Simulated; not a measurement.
# Sr2GaTaP6, PBE with spin-orbit coupling: a self-consistent calculation at fixed positions

Program: an electronic-structure code (development build), plane waves with its own PAW datasets. The cell is a known structure type with other elements put in, at an estimated volume. It was generated, and needn't be a real material.

## Input

Lengths are in Å, energies in eV and positions fractional. Keys for the starting density, mixing and convergence are left out.

```yaml
crystal:
  lattice:
    - [0.0, 6.219277, 0.0]
    - [6.219277, 0.0, 0.0]
    - [3.109639, 3.109639, -4.403323]
  atoms:
    - { symbol: Sr, position: [0.75, 0.25, 0.5] }
    - { symbol: Sr, position: [0.25, 0.75, 0.5] }
    - { symbol: Ga, position: [0.0, 0.0, 0.0] }
    - { symbol: Ta, position: [0.5, 0.5, 0.0] }
    - { symbol: P, position: [0.2499, 0.2499, 0.5002] }
    - { symbol: P, position: [0.7501, 0.7501, 0.4998] }
    - { symbol: P, position: [0.2327, 0.2671, 0.0] }
    - { symbol: P, position: [0.2671, 0.7673, 0.0] }
    - { symbol: P, position: [0.7673, 0.7329, 0.0] }
    - { symbol: P, position: [0.7329, 0.2327, 0.0] }
kpoints:
  mp_grid: { grid: [4, 4, 4], shift: [0.0, 0.0, 0.0] }
magnetization:
  noncollinear: true
  spin_orbit: true
scf:
  occupations: { method: fermi_dirac }
hamiltonian:
  pseudopotentials: { kind: paw_fr }
  xc: pbe
basis:
  ecutwfc: 420
```

## Result

- Free energy: -25358.0527 eV per cell, -2535.8053 eV per atom (its zero depends on the PAW datasets)
- Energy extrapolated to zero smearing: -25357.9616 eV per cell
- Valence electrons: 76
- k-points at the start of the run: 64 (the crystal's symmetry wasn't imposed)
- Spin: spinor wavefunctions, with every site's spin moment under 0.01 μB

Electrons near each atom are the smooth valence density's integral over a sphere (radii in Å: Sr 1.40, Ga 1.40, Ta 1.40, P 1.39). The spheres may overlap, only waves up to 11 Å⁻¹ are summed, and the values aren't ionic charges.

| Atom | Electrons |
|---|---|
| Sr 1 | 8.15 |
| Sr 2 | 8.15 |
| Ga 3 | 13.36 |
| Ta 4 | 12.64 |
| P 5 | 4.92 |
| P 6 | 4.92 |
| P 7 | 4.93 |
| P 8 | 4.93 |
| P 9 | 4.93 |
| P 10 | 4.93 |

Long-wave Fourier components of the smooth valence density, as its integral over the cell times exp(-iG·r), in electrons:

| h k l | d, Å | Re | Im |
|---|---|---|---|
| 0 1 1 | 5.080 | 1.11 | 0.00 |
| 1 0 1 | 5.080 | 1.11 | 0.00 |
| 0 1 0 | 5.080 | 1.11 | 0.00 |
| 1 0 0 | 5.080 | 1.11 | 0.00 |
| 0 0 1 | 4.403 | 13.1 | 0.00 |
| 1 -1 0 | 4.398 | 12.9 | 0.00 |
| 1 1 1 | 4.398 | 12.9 | 0.00 |
| 1 1 2 | 3.112 | 21.8 | 0.00 |
| 1 -1 1 | 3.112 | 21.8 | 0.00 |
| 1 -1 -1 | 3.112 | 21.8 | 0.00 |
| 1 1 0 | 3.112 | 21.8 | 0.00 |
| 0 2 1 | 3.110 | 22.1 | 0.00 |
| 2 0 1 | 3.110 | 22.1 | 0.00 |
| 0 1 2 | 2.655 | 2.79 | 0.00 |

This state isn't known to be the ground state.
